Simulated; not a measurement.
# F6KTl2Mo, r2SCAN: a self-consistent calculation at fixed positions

Program: an electronic-structure code (development build), plane waves with its own PAW datasets. The cell is strained, with displaced atoms. It was generated, and needn't be a real material.

## Input

Lengths are in Å, energies in eV and positions fractional. Keys for the starting density, mixing and convergence are left out.

```yaml
crystal:
  lattice:
    - [0.007166, 4.494648, 4.474348]
    - [4.446336, 0.02642, 4.455095]
    - [4.458483, 4.487542, 0.014272]
  atoms:
    - { symbol: F, position: [0.78446, 0.187583, 0.261238] }
    - { symbol: F, position: [0.262181, 0.754392, 0.221699] }
    - { symbol: F, position: [0.183622, 0.790404, 0.782572] }
    - { symbol: F, position: [0.784288, 0.266106, 0.760313] }
    - { symbol: F, position: [0.189861, 0.220992, 0.763732] }
    - { symbol: F, position: [0.805409, 0.752411, 0.228915] }
    - { symbol: K, position: [0.546424, 0.479245, 0.484843] }
    - { symbol: Tl, position: [0.227509, 0.283092, 0.216806] }
    - { symbol: Tl, position: [0.744347, 0.736789, 0.710389] }
    - { symbol: Mo, position: [0.997597, 0.985383, 0.990625] }
kpoints:
  mp_grid: { grid: [4, 4, 4], shift: [0.5, 0.5, 0.0] }
magnetization:
  spin_polarized: false
scf:
  occupations: { method: fermi_dirac }
  lower_state_search: "off"
hamiltonian:
  pseudopotentials: { kind: paw }
  xc: r2scan
basis:
  ecutwfc: 500
```

## Result

- Free energy: -34289.6797 eV per cell, -3428.9680 eV per atom (its zero depends on the PAW datasets)
- Energy extrapolated to zero smearing: -34289.5127 eV per cell
- Valence electrons: 91
- k-points at the start of the run: 32
- Spin: not polarised

Electrons near each atom are the smooth valence density's integral over a sphere (radii in Å: F 0.96, K 1.40, Tl 1.40, Mo 1.40). The spheres may overlap, only waves up to 11 Å⁻¹ are summed, and the values aren't ionic charges.

| Atom | Electrons |
|---|---|
| F 1 | 6.73 |
| F 2 | 6.70 |
| F 3 | 6.83 |
| F 4 | 6.76 |
| F 5 | 6.77 |
| F 6 | 6.80 |
| K 7 | 7.99 |
| Tl 8 | 11.10 |
| Tl 9 | 11.11 |
| Mo 10 | 13.41 |

Long-wave Fourier components of the smooth valence density, as its integral over the cell times exp(-iG·r), in electrons:

| h k l | d, Å | Re | Im |
|---|---|---|---|
| 1 1 1 | 5.170 | 14.2 | 2.81 |
| 1 0 0 | 5.159 | 14.7 | 2.67 |
| 0 0 1 | 5.148 | 7.34 | -0.20 |
| 0 1 0 | 5.129 | 5.90 | 0.66 |
| 1 0 1 | 4.478 | 10.9 | -5.27 |
| 1 1 0 | 4.457 | 11.7 | -2.08 |
| 0 1 1 | 4.449 | 11.9 | 2.01 |
| 2 1 1 | 3.171 | 18.6 | 7.97 |
| 1 1 2 | 3.163 | 15.1 | 12.5 |
| 1 0 -1 | 3.151 | 18.1 | -9.03 |
| 1 -1 0 | 3.149 | 17.4 | -0.71 |
| 0 1 -1 | 3.147 | 15.6 | -0.73 |
| 1 2 1 | 3.147 | 17.2 | -0.46 |
| 2 1 2 | 2.706 | 1.23 | 4.24 |

This state isn't known to be the ground state.
